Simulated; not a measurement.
# O2H2Na2Ce3Au3In3, a composed functional: a self-consistent calculation at fixed positions

Program: an electronic-structure code (development build), plane waves with its own PAW datasets. The cell is a stack of two films. It was generated, and needn't be a real material.

## Input

Lengths are in Å, energies in eV and positions fractional. Keys for the starting density, mixing and convergence are left out.

```yaml
crystal:
  lattice:
    - [7.525807, -0.113874, -0.095269]
    - [0.058274, -3.924855, 0.027517]
    - [-0.132924, -0.075024, 10.271383]
  atoms:
    - { symbol: O, position: [0.375171, 0.399376, 0.109635] }
    - { symbol: O, position: [0.952538, 0.890841, 0.145257] }
    - { symbol: H, position: [0.466846, 0.388052, 0.058935] }
    - { symbol: H, position: [0.869578, 0.893978, 0.195635] }
    - { symbol: Na, position: [0.849515, 0.387122, 0.019819] }
    - { symbol: Na, position: [0.206455, 0.884472, 0.021973] }
    - { symbol: Ce, position: [0.611404, 0.801635, 0.654101] }
    - { symbol: Ce, position: [0.229762, 0.783301, 0.358651] }
    - { symbol: Ce, position: [0.10323, 0.797116, 0.774964] }
    - { symbol: Au, position: [0.821346, 0.792079, 0.359406] }
    - { symbol: Au, position: [0.322403, 0.293192, 0.60292] }
    - { symbol: Au, position: [0.816903, 0.293473, 0.835719] }
    - { symbol: In, position: [0.441311, 0.294584, 0.903117] }
    - { symbol: In, position: [0.567847, 0.283904, 0.357869] }
    - { symbol: In, position: [0.937381, 0.288397, 0.534205] }
kpoints:
  mp_grid: { grid: [3, 5, 2], shift: [0.5, 0.5, 0.0] }
magnetization:
  spin_polarized: false
scf:
  occupations: { method: fermi_dirac, width: 0.0458 }
  lower_state_search: standard
hamiltonian:
  pseudopotentials: { kind: paw }
  xc: { exchange: r2scan, correlation: pbe }
total_charge: 1
basis:
  ecutwfc: 500
```

## Result

- Free energy: -80240.7699 eV per cell, -5349.3847 eV per atom (its zero depends on the PAW datasets)
- Energy extrapolated to zero smearing: -80240.6986 eV per cell
- Valence electrons: 163
- k-points at the start of the run: 16
- Spin: not polarised

Electrons near each atom are the smooth valence density's integral over a sphere (radii in Å: O 0.95, H 0.66, Na 1.40, Ce 1.40, Au 1.40, In 1.40). The spheres may overlap, only waves up to 11 Å⁻¹ are summed, and the values aren't ionic charges.

| Atom | Electrons |
|---|---|
| O 1 | 5.91 |
| O 2 | 5.97 |
| H 3 | 1.43 |
| H 4 | 1.60 |
| Na 5 | 9.48 |
| Na 6 | 8.44 |
| Ce 7 | 9.25 |
| Ce 8 | 9.20 |
| Ce 9 | 9.30 |
| Au 10 | 17.98 |
| Au 11 | 17.92 |
| Au 12 | 18.15 |
| In 13 | 11.57 |
| In 14 | 11.46 |
| In 15 | 11.52 |

Long-wave Fourier components of the smooth valence density, as its integral over the cell times exp(-iG·r), in electrons:

| h k l | d, Å | Re | Im |
|---|---|---|---|
| 0 0 1 | 10.268 | -11.2 | 12.0 |
| 1 0 0 | 7.521 | 6.22 | 8.45 |
| 1 0 -1 | 6.144 | -1.75 | 0.61 |
| 1 0 1 | 5.994 | 8.77 | -4.10 |
| 0 0 2 | 5.134 | 7.01 | 17.2 |
| 1 0 -2 | 4.293 | 27.6 | -12.3 |
| 1 0 2 | 4.190 | -25.9 | -8.23 |
| 0 1 0 | 3.923 | -5.50 | -21.5 |
| 2 0 0 | 3.761 | -14.3 | 36.3 |
| 0 1 1 | 3.683 | 21.9 | -11.4 |
| 0 1 -1 | 3.647 | -27.1 | 2.76 |
| 2 0 -1 | 3.561 | 2.05 | 6.68 |
| 1 1 0 | 3.522 | 11.7 | 15.0 |
| 2 0 1 | 3.502 | -0.09 | 3.68 |

This state isn't known to be the ground state.
